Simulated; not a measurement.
# S8Os4, r2SCAN: a self-consistent calculation at fixed positions

Program: an electronic-structure code (development build), plane waves with its own PAW datasets. The cell is a known structure type with other elements put in, then strained and with its atoms displaced. It was generated, and needn't be a real material.

## Input

Lengths are in Å, energies in eV and positions fractional. Keys for the starting density, mixing and convergence are left out.

```yaml
crystal:
  lattice:
    - [6.389928, -0.041922, -0.00507]
    - [-1.656535, 5.983859, 0.013467]
    - [-0.185748, -3.188815, 5.513131]
  atoms:
    - { symbol: S, position: [0.702968, 0.480929, 0.100291] }
    - { symbol: S, position: [0.312998, 0.509878, 0.90183] }
    - { symbol: S, position: [0.213427, 0.475024, 0.349387] }
    - { symbol: S, position: [0.782235, 0.517448, 0.637539] }
    - { symbol: Os, position: [0.502759, 0.339033, 0.325465] }
    - { symbol: Os, position: [0.521454, 0.677579, 0.691469] }
    - { symbol: S, position: [0.244563, 0.028795, 0.390757] }
    - { symbol: S, position: [0.80639, 0.036493, 0.668403] }
    - { symbol: Os, position: [0.519218, 0.725573, 0.302238] }
    - { symbol: Os, position: [0.520816, 0.257452, 0.694189] }
    - { symbol: S, position: [0.711759, 0.997356, 0.128805] }
    - { symbol: S, position: [0.308753, 0.002997, 0.867028] }
kpoints:
  mp_grid: { grid: [3, 4, 3], shift: [0.0, 0.5, 0.5] }
magnetization:
  spin_polarized: false
scf:
  occupations: { method: fermi_dirac }
  lower_state_search: "off"
hamiltonian:
  pseudopotentials: { kind: paw }
  xc: r2scan
basis:
  ecutwfc: 500
```

## Result

- Free energy: -52834.5248 eV per cell, -4402.8771 eV per atom (its zero depends on the PAW datasets)
- Energy extrapolated to zero smearing: -52834.3870 eV per cell
- Valence electrons: 112
- k-points at the start of the run: 18
- Spin: not polarised

Electrons near each atom are the smooth valence density's integral over a sphere (radii in Å: S 1.32, Os 1.40). The spheres may overlap, only waves up to 11 Å⁻¹ are summed, and the values aren't ionic charges.

| Atom | Electrons |
|---|---|
| S 1 | 5.88 |
| S 2 | 5.64 |
| S 3 | 5.65 |
| S 4 | 6.06 |
| Os 5 | 15.85 |
| Os 6 | 15.69 |
| S 7 | 5.58 |
| S 8 | 5.31 |
| Os 9 | 15.48 |
| Os 10 | 15.65 |
| S 11 | 5.30 |
| S 12 | 5.30 |

Long-wave Fourier components of the smooth valence density, as the integral over the cell of the density times exp(-iG·r), in electrons:

| h k l | d, Å | Re | Im |
|---|---|---|---|
| 1 0 0 | 6.043 | -56.5 | 5.58 |
| 0 0 1 | 5.519 | -17.4 | 1.35 |
| 0 1 -1 | 5.329 | 2.10 | -1.31 |
| 0 1 0 | 5.176 | -15.1 | -1.79 |
| 1 -1 0 | 4.769 | 16.4 | -0.65 |
| 1 0 -1 | 4.508 | 15.5 | -0.51 |
| 1 -1 1 | 4.349 | -1.26 | -0.60 |
| 1 0 1 | 3.747 | 8.32 | -0.38 |
| 1 1 -1 | 3.718 | -1.85 | -0.34 |
| 1 1 0 | 3.421 | 10.9 | -1.80 |
| 0 1 -2 | 3.182 | 5.17 | -0.24 |
| 1 -1 -1 | 3.151 | -9.09 | 4.94 |
| 0 1 1 | 3.085 | 5.85 | 3.77 |
| 2 -1 0 | 3.080 | -12.5 | 2.30 |

This state isn't known to be the ground state.
